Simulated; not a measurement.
# LaCa3Si2, r2SCAN: a self-consistent calculation at fixed positions

Program: an electronic-structure code (development build), plane waves with its own PAW datasets. The cell is a known structure type with other elements put in, then strained and with its atoms displaced. It was generated, and needn't be a real material.

## Input

Lengths are in Å, energies in eV and positions fractional. Keys for the starting density, mixing and convergence are left out.

```yaml
crystal:
  lattice:
    - [6.53717, 0.095307, -0.15176]
    - [-3.186046, 5.483711, 0.219115]
    - [-0.085312, 0.092976, 3.532085]
  atoms:
    - { symbol: La, position: [0.998034, 0.011205, 0.021709] }
    - { symbol: Ca, position: [0.504156, 0.003483, 0.494253] }
    - { symbol: Ca, position: [0.485853, 0.476424, 0.493697] }
    - { symbol: Ca, position: [0.992437, 0.49131, 0.505512] }
    - { symbol: Si, position: [0.336007, 0.66913, 0.012499] }
    - { symbol: Si, position: [0.666748, 0.3339, 0.984947] }
kpoints:
  mp_grid: { grid: [3, 3, 5], shift: [0.5, 0.5, 0.0] }
magnetization:
  spin_polarized: false
scf:
  occupations: { method: fermi_dirac }
  lower_state_search: "off"
hamiltonian:
  pseudopotentials: { kind: paw }
  xc: r2scan
basis:
  ecutwfc: 500
```

## Result

- Free energy: -13003.9869 eV per cell, -2167.3311 eV per atom (its zero depends on the PAW datasets)
- Energy extrapolated to zero smearing: -13003.9029 eV per cell
- Valence electrons: 49
- k-points at the start of the run: 23
- Spin: not polarised

Electrons near each atom are the smooth valence density's integral over a sphere (radii in Å: La 1.40, Ca 1.40, Si 1.40). The spheres may overlap, only waves up to 11 Å⁻¹ are summed, and the values aren't ionic charges.

| Atom | Electrons |
|---|---|
| La 1 | 8.26 |
| Ca 2 | 8.99 |
| Ca 3 | 8.99 |
| Ca 4 | 8.92 |
| Si 5 | 3.62 |
| Si 6 | 3.74 |

Long-wave Fourier components of the smooth valence density, as its integral over the cell times exp(-iG·r), in electrons:

| h k l | d, Å | Re | Im |
|---|---|---|---|
| 1 0 0 | 5.700 | -3.32 | 0.01 |
| 1 -1 0 | 5.545 | -3.33 | 0.26 |
| 0 1 0 | 5.524 | -3.19 | -2.36 |
| 0 0 1 | 3.525 | -10.7 | -0.90 |
| 2 -1 0 | 3.265 | 1.52 | -0.19 |
| 1 1 0 | 3.251 | 1.36 | 0.77 |
| 1 -2 0 | 3.165 | 1.28 | 1.43 |
| 1 -1 -1 | 3.071 | 8.36 | 1.36 |
| 0 1 1 | 3.046 | 8.62 | 0.28 |
| 1 0 -1 | 3.018 | 8.66 | 0.07 |
| 1 0 1 | 2.978 | 8.16 | 0.25 |
| 0 1 -1 | 2.902 | 8.07 | 1.65 |
| 1 -1 1 | 2.888 | 8.43 | -0.15 |
| 2 0 0 | 2.850 | 18.7 | 1.26 |

This state isn't known to be the ground state.
